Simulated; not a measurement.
# S4CdAl2, r2SCAN: a self-consistent calculation at fixed positions

Program: an electronic-structure code (development build), plane waves with its own PAW datasets. The cell is strained, with displaced atoms. It was generated, and needn't be a real material.

## Input

Lengths are in Å, energies in eV and positions fractional. Keys for the starting density, mixing and convergence are left out.

```yaml
crystal:
  lattice:
    - [0.039308, 5.43073, 0.016946]
    - [5.37491, 0.039308, -0.019331]
    - [2.725036, 2.719303, -5.029251]
  atoms:
    - { symbol: S, position: [0.371624, 0.37663, 0.731838] }
    - { symbol: S, position: [0.633554, 0.128441, 0.249023] }
    - { symbol: S, position: [0.901999, 0.894411, 0.729448] }
    - { symbol: S, position: [0.088623, 0.609965, 0.272332] }
    - { symbol: Cd, position: [0.486873, 0.512126, 0.007367] }
    - { symbol: Al, position: [0.745823, 0.254342, 0.504384] }
    - { symbol: Al, position: [0.022588, 0.980205, 0.987412] }
kpoints:
  mp_grid: { grid: [4, 4, 4], shift: [0.0, 0.5, 0.5] }
magnetization:
  spin_polarized: false
scf:
  occupations: { method: gaussian, width: 0.0437 }
  lower_state_search: "off"
hamiltonian:
  pseudopotentials: { kind: paw }
  xc: r2scan
basis:
  ecutwfc: 500
```

## Result

- Free energy: -12979.5774 eV per cell, -1854.2253 eV per atom (its zero depends on the PAW datasets)
- Energy extrapolated to zero smearing: -12979.5774 eV per cell
- Valence electrons: 50
- k-points at the start of the run: 32
- Spin: not polarised

Electrons near each atom are the smooth valence density's integral over a sphere (radii in Å: S 1.32, Cd 1.40, Al 1.40). The spheres may overlap, only waves up to 11 Å⁻¹ are summed, and the values aren't ionic charges.

| Atom | Electrons |
|---|---|
| S 1 | 5.52 |
| S 2 | 5.50 |
| S 3 | 5.54 |
| S 4 | 5.67 |
| Cd 5 | 19.04 |
| Al 6 | 2.65 |
| Al 7 | 2.44 |

Long-wave Fourier components of the smooth valence density, as its integral over the cell times exp(-iG·r), in electrons:

| h k l | d, Å | Re | Im |
|---|---|---|---|
| 0 0 1 | 5.028 | 15.2 | -0.69 |
| 1 0 0 | 4.791 | -14.0 | 0.18 |
| 1 0 1 | 4.766 | -14.3 | -1.88 |
| 0 1 1 | 4.754 | -14.7 | 3.90 |
| 0 1 0 | 4.726 | -15.3 | -0.72 |
| 1 1 1 | 3.848 | 15.2 | 0.03 |
| 1 -1 0 | 3.792 | 15.0 | 1.67 |
| 1 1 2 | 3.057 | 15.0 | -12.2 |
| 1 1 0 | 3.055 | 14.6 | 10.9 |
| 1 -1 -1 | 3.042 | 14.2 | -8.26 |
| 1 -1 1 | 3.014 | 13.8 | 12.3 |
| 1 0 -1 | 2.860 | -13.8 | -1.62 |
| 0 1 2 | 2.853 | -13.0 | 1.93 |
| 1 0 2 | 2.844 | -13.0 | 0.59 |

This state isn't known to be the ground state.
